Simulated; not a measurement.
# InLi2Au, a composed functional: a self-consistent calculation at fixed positions

Program: an electronic-structure code (development build), plane waves with its own PAW datasets. The cell is disordered. It was generated, and needn't be a real material.

## Input

Lengths are in Å, energies in eV and positions fractional. Keys for the starting density, mixing and convergence are left out.

```yaml
crystal:
  lattice:
    - [5.020985, 0.646745, -0.57595]
    - [0.672962, 3.771156, 0.824892]
    - [0.08107, -0.59921, 4.019318]
  atoms:
    - { symbol: In, position: [0.36153, 0.34927, 0.68994] }
    - { symbol: Li, position: [0.973298, 0.974266, 0.444947] }
    - { symbol: Au, position: [0.490976, 0.835167, 0.24451] }
    - { symbol: Li, position: [0.863577, 0.433658, 0.904456] }
kpoints:
  mp_grid: { grid: [4, 5, 5], shift: [0.0, 0.5, 0.0] }
magnetization:
  spin_polarized: false
scf:
  occupations: { method: fermi_dirac, width: 0.0233 }
  lower_state_search: "off"
hamiltonian:
  pseudopotentials: { kind: paw }
  xc: { exchange: { rpw86: 0.82, slater: 0.18 }, correlation: pbe }
basis:
  ecutwfc: 420
```

## Result

- Free energy: -19159.3863 eV per cell, -4789.8466 eV per atom (its zero depends on the PAW datasets)
- Energy extrapolated to zero smearing: -19159.3853 eV per cell
- Valence electrons: 38
- k-points at the start of the run: 51
- Spin: not polarised

Electrons near each atom are the smooth valence density's integral over a sphere (radii in Å: In 1.40, Li 1.40, Au 1.40). The spheres may overlap, only waves up to 11 Å⁻¹ are summed, and the values aren't ionic charges.

| Atom | Electrons |
|---|---|
| In 1 | 11.52 |
| Li 2 | 2.68 |
| Au 3 | 17.83 |
| Li 4 | 2.68 |

Long-wave Fourier components of the smooth valence density, as its integral over the cell times exp(-iG·r), in electrons:

| h k l | d, Å | Re | Im |
|---|---|---|---|
| 1 0 0 | 4.864 | -18.4 | -6.59 |
| 0 0 1 | 4.018 | -3.24 | -5.18 |
| 0 1 0 | 3.755 | 1.93 | 4.15 |
| 1 1 0 | 3.476 | -6.88 | -4.69 |
| 1 0 -1 | 3.325 | -3.70 | -4.69 |
| 1 0 1 | 2.911 | 4.52 | 9.93 |
| 0 1 1 | 2.898 | 14.5 | -9.65 |
| 1 -1 0 | 2.639 | 1.05 | 7.30 |
| 1 1 -1 | 2.629 | 12.4 | -6.88 |
| 1 1 1 | 2.628 | -15.4 | -2.16 |
| 0 1 -1 | 2.612 | -15.4 | 11.7 |
| 2 0 0 | 2.432 | 9.46 | 9.08 |
| 1 -1 -1 | 2.370 | -13.3 | -9.31 |
| 2 1 0 | 2.363 | 11.2 | 5.02 |

This state isn't known to be the ground state.
